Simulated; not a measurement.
# Pt4Sb4Os4, r2SCAN: a self-consistent calculation at fixed positions

Program: an electronic-structure code (development build), plane waves with its own PAW datasets. The cell is a known structure type with other elements put in, at an estimated volume. It was generated, and needn't be a real material.

## Input

Lengths are in Å, energies in eV and positions fractional. Keys for the starting density, mixing and convergence are left out.

```yaml
crystal:
  lattice:
    - [6.470251, 0.0, 0.0]
    - [0.0, 6.470251, 0.0]
    - [0.0, 0.0, 6.470251]
  atoms:
    - { symbol: Pt, position: [0.0, 0.0, 0.0] }
    - { symbol: Pt, position: [0.5, 0.0, 0.5] }
    - { symbol: Pt, position: [0.5, 0.5, 0.0] }
    - { symbol: Pt, position: [0.0, 0.5, 0.5] }
    - { symbol: Sb, position: [0.374, 0.374, 0.374] }
    - { symbol: Sb, position: [0.126, 0.626, 0.874] }
    - { symbol: Sb, position: [0.874, 0.126, 0.626] }
    - { symbol: Sb, position: [0.626, 0.874, 0.126] }
    - { symbol: Os, position: [0.62, 0.62, 0.62] }
    - { symbol: Os, position: [0.88, 0.38, 0.12] }
    - { symbol: Os, position: [0.12, 0.88, 0.38] }
    - { symbol: Os, position: [0.38, 0.12, 0.88] }
kpoints:
  mp_grid: { grid: [3, 3, 3], shift: [0.5, 0.5, 0.5] }
magnetization:
  spin_polarized: false
scf:
  occupations: { method: fermi_dirac, width: 0.0121 }
  lower_state_search: "off"
hamiltonian:
  pseudopotentials: { kind: paw }
  xc: r2scan
basis:
  ecutwfc: 500
```

## Result

- Free energy: -121723.4403 eV per cell, -10143.6200 eV per atom (its zero depends on the PAW datasets)
- Energy extrapolated to zero smearing: -121723.4334 eV per cell
- Valence electrons: 196
- k-points at the start of the run: 4
- Spin: not polarised

Electrons near each atom are the smooth valence density's integral over a sphere (radii in Å: Pt 1.40, Sb 1.40, Os 1.40). The spheres may overlap, only waves up to 11 Å⁻¹ are summed, and the values aren't ionic charges.

| Atom | Electrons |
|---|---|
| Pt 1 | 17.10 |
| Pt 2 | 17.10 |
| Pt 3 | 17.10 |
| Pt 4 | 17.10 |
| Sb 5 | 13.10 |
| Sb 6 | 13.10 |
| Sb 7 | 13.10 |
| Sb 8 | 13.10 |
| Os 9 | 14.51 |
| Os 10 | 14.51 |
| Os 11 | 14.51 |
| Os 12 | 14.51 |

Long-wave Fourier components of the smooth valence density, as its integral over the cell times exp(-iG·r), in electrons:

| h k l | d, Å | Re | Im |
|---|---|---|---|
| 0 1 1 | 4.575 | 0.00 | -1.54 |
| 0 1 -1 | 4.575 | 0.00 | -1.54 |
| 1 0 1 | 4.575 | 0.00 | -1.54 |
| 1 0 -1 | 4.575 | 0.00 | 1.54 |
| 1 1 0 | 4.575 | 0.00 | -1.54 |
| 1 -1 0 | 4.575 | 0.00 | -1.54 |
| 1 1 1 | 3.736 | 20.0 | 0.86 |
| 1 1 -1 | 3.736 | 20.0 | -0.86 |
| 1 -1 1 | 3.736 | 20.0 | -0.86 |
| 1 -1 -1 | 3.736 | 20.0 | 0.86 |
| 0 0 2 | 3.235 | 48.7 | 0.00 |
| 0 2 0 | 3.235 | 48.7 | 0.00 |
| 2 0 0 | 3.235 | 48.7 | 0.00 |
| 0 1 2 | 2.894 | 0.00 | 1.37 |

This state isn't known to be the ground state.
